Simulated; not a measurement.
# Rh10Re4, PBEsol: a self-consistent calculation at fixed positions

Program: an electronic-structure code (development build), plane waves with its own PAW datasets. The cell is a known structure type with other elements put in, at an estimated volume. It was generated, and needn't be a real material.

## Input

Lengths are in Å, energies in eV and positions fractional. Keys for the starting density, mixing and convergence are left out.

```yaml
crystal:
  lattice:
    - [0.0, 5.223894, 0.0]
    - [6.741818, -2.611947, 0.0]
    - [0.708509, 0.0, -5.729798]
  atoms:
    - { symbol: Rh, position: [0.7853, 0.4254, 0.6862] }
    - { symbol: Rh, position: [0.3599, 0.5746, 0.8138] }
    - { symbol: Rh, position: [0.2147, 0.5746, 0.3138] }
    - { symbol: Rh, position: [0.6401, 0.4254, 0.1862] }
    - { symbol: Rh, position: [0.191, 0.1916, 0.5787] }
    - { symbol: Rh, position: [0.9994, 0.8084, 0.9213] }
    - { symbol: Rh, position: [0.809, 0.8084, 0.4213] }
    - { symbol: Rh, position: [0.0006, 0.1916, 0.0787] }
    - { symbol: Re, position: [0.417, 0.212, 0.923] }
    - { symbol: Re, position: [0.205, 0.788, 0.577] }
    - { symbol: Re, position: [0.583, 0.788, 0.077] }
    - { symbol: Re, position: [0.795, 0.212, 0.423] }
    - { symbol: Rh, position: [0.5727, 0.0, 0.75] }
    - { symbol: Rh, position: [0.4273, 0.0, 0.25] }
kpoints:
  mp_grid: { grid: [4, 3, 3], shift: [0.0, 0.0, 0.5] }
magnetization:
  spin_polarized: false
scf:
  occupations: { method: gaussian, width: 0.0155 }
  lower_state_search: "off"
hamiltonian:
  pseudopotentials: { kind: paw }
  xc: pbesol
basis:
  ecutwfc: 420
```

## Result

- Free energy: -106322.9595 eV per cell, -7594.4971 eV per atom (its zero depends on the PAW datasets)
- Energy extrapolated to zero smearing: -106322.9588 eV per cell
- Valence electrons: 230
- k-points at the start of the run: 19
- Spin: not polarised

Electrons near each atom are the smooth valence density's integral over a sphere (radii in Å: Rh 1.40, Re 1.40). The spheres may overlap, only waves up to 11 Å⁻¹ are summed, and the values aren't ionic charges.

| Atom | Electrons |
|---|---|
| Rh 1 | 16.67 |
| Rh 2 | 16.67 |
| Rh 3 | 16.67 |
| Rh 4 | 16.67 |
| Rh 5 | 16.62 |
| Rh 6 | 16.62 |
| Rh 7 | 16.62 |
| Rh 8 | 16.62 |
| Re 9 | 14.77 |
| Re 10 | 14.77 |
| Re 11 | 14.77 |
| Re 12 | 14.77 |
| Rh 13 | 17.32 |
| Rh 14 | 17.32 |

Long-wave Fourier components of the smooth valence density, as its integral over the cell times exp(-iG·r), in electrons:

| h k l | d, Å | Re | Im |
|---|---|---|---|
| 0 1 0 | 6.691 | 10.3 | 0.00 |
| 1 0 0 | 4.866 | -12.3 | 0.00 |
| 1 -1 0 | 4.866 | -12.3 | 0.00 |
| 1 0 1 | 3.794 | -5.77 | 0.00 |
| 1 -1 -1 | 3.794 | 5.77 | 0.00 |
| 1 0 -1 | 3.630 | -22.9 | 0.00 |
| 1 -1 1 | 3.630 | 22.9 | 0.00 |
| 1 1 0 | 3.392 | 2.94 | 0.00 |
| 1 -2 0 | 3.392 | 2.95 | 0.00 |
| 0 2 0 | 3.345 | -16.3 | 0.00 |
| 1 1 1 | 3.046 | -5.25 | 0.00 |
| 1 -2 -1 | 3.046 | 5.25 | 0.00 |
| 0 0 2 | 2.865 | -8.89 | 0.00 |
| 1 1 -1 | 2.806 | 8.04 | 0.00 |

This state isn't known to be the ground state.
